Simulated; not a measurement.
# O6HfNa2H6, PBEsol: a self-consistent calculation at fixed positions

Program: an electronic-structure code (development build), plane waves with its own PAW datasets. The cell is strained, with displaced atoms. It was generated, and needn't be a real material.

## Input

Lengths are in Å, energies in eV and positions fractional. Keys for the starting density, mixing and convergence are left out.

```yaml
crystal:
  lattice:
    - [3.093399, 1.623682, 4.871732]
    - [-2.991303, 1.698165, 4.779785]
    - [0.115552, -3.499772, 4.890854]
  atoms:
    - { symbol: O, position: [0.584609, 0.868137, 0.281631] }
    - { symbol: O, position: [0.284797, 0.584501, 0.865302] }
    - { symbol: O, position: [0.853128, 0.284401, 0.600793] }
    - { symbol: O, position: [0.414082, 0.133212, 0.714524] }
    - { symbol: O, position: [0.714788, 0.412925, 0.129265] }
    - { symbol: O, position: [0.129852, 0.711553, 0.421539] }
    - { symbol: Hf, position: [0.496729, 0.495242, 0.505836] }
    - { symbol: Na, position: [0.834723, 0.829513, 0.833334] }
    - { symbol: Na, position: [0.180186, 0.165731, 0.165164] }
    - { symbol: H, position: [0.648719, 0.940966, 0.368902] }
    - { symbol: H, position: [0.380879, 0.628979, 0.93724] }
    - { symbol: H, position: [0.937006, 0.374102, 0.637707] }
    - { symbol: H, position: [0.351828, 0.052151, 0.637708] }
    - { symbol: H, position: [0.638413, 0.363403, 0.057037] }
    - { symbol: H, position: [0.060305, 0.629569, 0.357291] }
kpoints:
  mp_grid: { grid: [4, 4, 4], shift: [0.0, 0.0, 0.5] }
magnetization:
  spin_polarized: false
scf:
  occupations: { method: fermi_dirac }
  lower_state_search: "off"
hamiltonian:
  pseudopotentials: { kind: paw }
  xc: pbesol
basis:
  ecutwfc: 420
```

## Result

- Free energy: -22017.7011 eV per cell, -1467.8467 eV per atom (its zero depends on the PAW datasets)
- Energy extrapolated to zero smearing: -22017.7011 eV per cell
- Valence electrons: 86
- k-points at the start of the run: 32
- Spin: not polarised

Electrons near each atom are the smooth valence density's integral over a sphere (radii in Å: O 0.95, Hf 1.40, Na 1.40, H 0.66). The spheres may overlap, only waves up to 11 Å⁻¹ are summed, and the values aren't ionic charges.

| Atom | Electrons |
|---|---|
| O 1 | 5.75 |
| O 2 | 5.80 |
| O 3 | 5.79 |
| O 4 | 5.78 |
| O 5 | 5.85 |
| O 6 | 5.77 |
| Hf 7 | 24.34 |
| Na 8 | 8.38 |
| Na 9 | 8.35 |
| H 10 | 0.78 |
| H 11 | 0.86 |
| H 12 | 0.90 |
| H 13 | 0.82 |
| H 14 | 1.05 |
| H 15 | 0.87 |

Long-wave Fourier components of the smooth valence density, as its integral over the cell times exp(-iG·r), in electrons:

| h k l | d, Å | Re | Im |
|---|---|---|---|
| 0 1 0 | 4.915 | -19.1 | -0.66 |
| 1 0 0 | 4.903 | -19.6 | -0.33 |
| 0 0 1 | 4.899 | -18.4 | 1.60 |
| 1 1 1 | 4.845 | -35.6 | 0.07 |
| 1 0 1 | 4.360 | 15.7 | 0.40 |
| 0 1 1 | 4.195 | 16.2 | -0.99 |
| 1 1 0 | 4.159 | 15.6 | 1.70 |
| 1 -1 0 | 3.041 | 16.8 | -1.35 |
| 0 1 -1 | 3.025 | 16.8 | 1.15 |
| 1 1 2 | 3.005 | 8.16 | -0.06 |
| 2 1 1 | 2.994 | 8.82 | 0.89 |
| 1 0 -1 | 2.963 | 17.2 | 0.36 |
| 1 2 1 | 2.944 | 8.22 | 0.73 |
| 1 -1 1 | 2.623 | -4.26 | 0.34 |

This state isn't known to be the ground state.
